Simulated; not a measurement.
# Ba2Cd2As2F2, PBE: a self-consistent calculation at fixed positions

Program: an electronic-structure code (development build), plane waves with its own PAW datasets. The cell is a known structure type with other elements put in, at an estimated volume. It was generated, and needn't be a real material.

## Input

Lengths are in Å, energies in eV and positions fractional. Keys for the starting density, mixing and convergence are left out.

```yaml
crystal:
  lattice:
    - [4.527853, 0.0, 0.0]
    - [0.0, 4.527853, 0.0]
    - [0.0, 0.0, 9.630785]
  atoms:
    - { symbol: Ba, position: [0.25, 0.25, 0.35865] }
    - { symbol: Ba, position: [0.75, 0.75, 0.64135] }
    - { symbol: Cd, position: [0.25, 0.75, 0.0] }
    - { symbol: Cd, position: [0.75, 0.25, 0.0] }
    - { symbol: As, position: [0.25, 0.25, 0.81486] }
    - { symbol: As, position: [0.75, 0.75, 0.18514] }
    - { symbol: F, position: [0.25, 0.75, 0.5] }
    - { symbol: F, position: [0.75, 0.25, 0.5] }
kpoints:
  mp_grid: { grid: [4, 4, 2], shift: [0.5, 0.5, 0.0] }
magnetization:
  spin_polarized: false
scf:
  occupations: { method: fermi_dirac, width: 0.087 }
  lower_state_search: "off"
hamiltonian:
  pseudopotentials: { kind: paw }
  xc: pbe
basis:
  ecutwfc: 420
```

## Result

- Free energy: -39746.3816 eV per cell, -4968.2977 eV per atom (its zero depends on the PAW datasets)
- Energy extrapolated to zero smearing: -39746.3816 eV per cell
- Valence electrons: 104
- k-points at the start of the run: 6
- Spin: not polarised

Electrons near each atom are the smooth valence density's integral over a sphere (radii in Å: Ba 1.40, Cd 1.40, As 1.40, F 0.96). The spheres may overlap, only waves up to 11 Å⁻¹ are summed, and the values aren't ionic charges.

| Atom | Electrons |
|---|---|
| Ba 1 | 7.35 |
| Ba 2 | 7.35 |
| Cd 3 | 18.66 |
| Cd 4 | 18.66 |
| As 5 | 13.95 |
| As 6 | 13.95 |
| F 7 | 6.71 |
| F 8 | 6.71 |

Long-wave Fourier components of the smooth valence density, as its integral over the cell times exp(-iG·r), in electrons:

| h k l | d, Å | Re | Im |
|---|---|---|---|
| 0 0 1 | 9.631 | 24.8 | 0.00 |
| 0 0 2 | 4.815 | 26.5 | 0.00 |
| 0 1 1 | 4.098 | 13.8 | 0.00 |
| 0 1 -1 | 4.098 | -13.8 | 0.00 |
| 1 0 1 | 4.098 | 13.8 | 0.00 |
| 1 0 -1 | 4.098 | -13.8 | 0.00 |
| 0 1 2 | 3.299 | 23.5 | 0.00 |
| 0 1 -2 | 3.299 | -23.5 | 0.00 |
| 1 0 2 | 3.299 | 23.5 | 0.00 |
| 1 0 -2 | 3.299 | -23.5 | 0.00 |
| 0 0 3 | 3.210 | 3.72 | 0.00 |
| 1 1 0 | 3.202 | 10.8 | 0.00 |
| 1 -1 0 | 3.202 | -10.8 | 0.00 |
| 1 1 1 | 3.038 | 12.4 | 0.00 |

This state isn't known to be the ground state.
